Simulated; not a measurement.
# C2H4Cl2F2, a composed functional: a self-consistent calculation at fixed positions

Program: an electronic-structure code (development build), plane waves with its own PAW datasets. The cell is strained, with displaced atoms. It was generated, and needn't be a real material.

## Input

Lengths are in Å, energies in eV and positions fractional. Keys for the starting density, mixing and convergence are left out.

```yaml
crystal:
  lattice:
    - [6.872776, 0.115548, -0.019849]
    - [0.070817, 4.106687, -0.019486]
    - [-1.606885, -0.049187, 4.777765]
  atoms:
    - { symbol: C, position: [0.211526, 0.835623, 0.361352] }
    - { symbol: C, position: [0.787381, 0.354194, 0.656468] }
    - { symbol: H, position: [0.166751, 0.627362, 0.31984] }
    - { symbol: H, position: [0.852918, 0.120823, 0.695147] }
    - { symbol: H, position: [0.25544, 0.90215, 0.557466] }
    - { symbol: H, position: [0.739147, 0.397934, 0.43751] }
    - { symbol: Cl, position: [0.37661, 0.997576, 0.202114] }
    - { symbol: Cl, position: [0.626002, 0.498757, 0.825361] }
    - { symbol: F, position: [0.015224, 0.029726, 0.267765] }
    - { symbol: F, position: [0.991966, 0.507864, 0.740495] }
kpoints:
  mp_grid: { grid: [2, 3, 2], shift: [0, 0, 0] }
magnetization:
  spin_polarized: false
scf:
  occupations: { method: methfessel_paxton, width: 0.1156 }
hamiltonian:
  pseudopotentials: { kind: paw }
  xc:
    exchange: pbe
    correlation: pbe
    exx: { coeff: 0.164, omega: 0.116 }
basis:
  ecutwfc: 420
```

## Result

The hybrid ran on the mesh above. Its free energy and density were then corrected to a 3×5×4 mesh, by adding the change that a PBE run showed between the two meshes.

- Free energy: -4340.5395 eV per cell, -434.0540 eV per atom (its zero depends on the PAW datasets)
- Valence electrons: 40
- k-points at the start of the run: 8
- Spin: not polarised

Electrons near each atom are the smooth valence density's integral over a sphere (radii in Å: C 1.06, H 0.66, Cl 1.28, F 0.96). The spheres may overlap, only waves up to 11 Å⁻¹ are summed, and the values aren't ionic charges.

| Atom | Electrons |
|---|---|
| C 1 | 4.78 |
| C 2 | 4.62 |
| H 3 | 1.14 |
| H 4 | 0.95 |
| H 5 | 1.05 |
| H 6 | 0.92 |
| Cl 7 | 6.39 |
| Cl 8 | 6.44 |
| F 9 | 6.75 |
| F 10 | 6.75 |

Long-wave Fourier components of the smooth valence density, as its integral over the cell times exp(-iG·r), in electrons:

| h k l | d, Å | Re | Im |
|---|---|---|---|
| 1 0 0 | 6.506 | 7.34 | -0.29 |
| 0 0 1 | 4.773 | -2.99 | -0.11 |
| 1 0 -1 | 4.621 | 8.11 | 0.52 |
| 0 1 0 | 4.105 | -0.31 | -0.60 |
| 1 1 0 | 3.518 | 5.62 | -10.5 |
| 1 -1 0 | 3.427 | -5.80 | -8.69 |
| 1 0 1 | 3.367 | -14.3 | 1.17 |
| 2 0 0 | 3.253 | 5.01 | -0.53 |
| 2 0 -1 | 3.210 | 0.38 | -0.33 |
| 0 1 -1 | 3.127 | -3.24 | 18.2 |
| 1 1 -1 | 3.115 | -2.89 | 6.42 |
| 0 1 1 | 3.098 | 1.60 | -18.5 |
| 1 -1 -1 | 3.024 | 3.26 | 6.53 |
| 1 1 1 | 2.614 | -3.11 | -5.69 |

This state isn't known to be the ground state.
